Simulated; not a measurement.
# Lu4Ru4B8, PBEsol: a self-consistent calculation at fixed positions

Program: an electronic-structure code (development build), plane waves with its own PAW datasets. The cell matches entry 1510751 of the Crystallography Open Database, at 1.000 times its volume per atom.

## Input

Lengths are in Å, energies in eV and positions fractional. Keys for the starting density, mixing and convergence are left out.

```yaml
crystal:
  lattice:
    - [5.808522, 0.0, 0.0]
    - [0.0, 5.228569, 0.0]
    - [0.0, 0.0, 6.283482]
  atoms:
    - { symbol: Lu, position: [0.0105, 0.25, 0.1648] }
    - { symbol: Lu, position: [0.4895, 0.75, 0.6648] }
    - { symbol: Lu, position: [0.5105, 0.25, 0.3352] }
    - { symbol: Lu, position: [0.9895, 0.75, 0.8352] }
    - { symbol: Ru, position: [0.1816, 0.25, 0.6824] }
    - { symbol: Ru, position: [0.3184, 0.75, 0.1824] }
    - { symbol: Ru, position: [0.6816, 0.25, 0.8176] }
    - { symbol: Ru, position: [0.8184, 0.75, 0.3176] }
    - { symbol: B, position: [0.358, 0.084, 0.964] }
    - { symbol: B, position: [0.142, 0.916, 0.464] }
    - { symbol: B, position: [0.858, 0.416, 0.536] }
    - { symbol: B, position: [0.642, 0.584, 0.036] }
    - { symbol: B, position: [0.642, 0.916, 0.036] }
    - { symbol: B, position: [0.858, 0.084, 0.536] }
    - { symbol: B, position: [0.142, 0.584, 0.464] }
    - { symbol: B, position: [0.358, 0.416, 0.964] }
kpoints:
  mp_grid: { grid: [3, 4, 3], shift: [0.5, 0.5, 0.0] }
magnetization:
  spin_polarized: false
scf:
  occupations: { method: fermi_dirac }
  lower_state_search: "off"
hamiltonian:
  pseudopotentials: { kind: paw }
  xc: pbesol
basis:
  ecutwfc: 420
```

## Result

- Free energy: -82944.2628 eV per cell, -5184.0164 eV per atom (its zero depends on the PAW datasets)
- Energy extrapolated to zero smearing: -82944.1157 eV per cell
- Valence electrons: 188
- k-points at the start of the run: 8
- Spin: not polarised

Electrons near each atom are the smooth valence density's integral over a sphere (radii in Å: Lu 1.40, Ru 1.40, B 1.15). The spheres may overlap, only waves up to 11 Å⁻¹ are summed, and the values aren't ionic charges.

| Atom | Electrons |
|---|---|
| Lu 1 | 23.16 |
| Lu 2 | 23.16 |
| Lu 3 | 23.16 |
| Lu 4 | 23.16 |
| Ru 5 | 15.51 |
| Ru 6 | 15.51 |
| Ru 7 | 15.51 |
| Ru 8 | 15.51 |
| B 9 | 3.18 |
| B 10 | 3.18 |
| B 11 | 3.18 |
| B 12 | 3.18 |
| B 13 | 3.18 |
| B 14 | 3.18 |
| B 15 | 3.18 |
| B 16 | 3.18 |

Long-wave Fourier components of the smooth valence density, as its integral over the cell times exp(-iG·r), in electrons:

| h k l | d, Å | Re | Im |
|---|---|---|---|
| 1 0 1 | 4.265 | 22.9 | 0.00 |
| 1 0 -1 | 4.265 | 22.9 | 0.00 |
| 0 1 1 | 4.019 | -23.2 | 0.00 |
| 0 1 -1 | 4.019 | 23.2 | 0.00 |
| 1 1 1 | 3.305 | 8.30 | 0.00 |
| 1 1 -1 | 3.305 | 8.30 | 0.00 |
| 1 -1 1 | 3.305 | -8.30 | 0.00 |
| 1 -1 -1 | 3.305 | -8.30 | 0.00 |
| 0 0 2 | 3.142 | -49.8 | 0.00 |
| 2 0 0 | 2.904 | 40.0 | 0.00 |
| 1 0 2 | 2.763 | -25.0 | 0.00 |
| 1 0 -2 | 2.763 | 25.0 | 0.00 |
| 2 0 1 | 2.636 | 14.3 | 0.00 |
| 2 0 -1 | 2.636 | -14.3 | 0.00 |

This state isn't known to be the ground state.
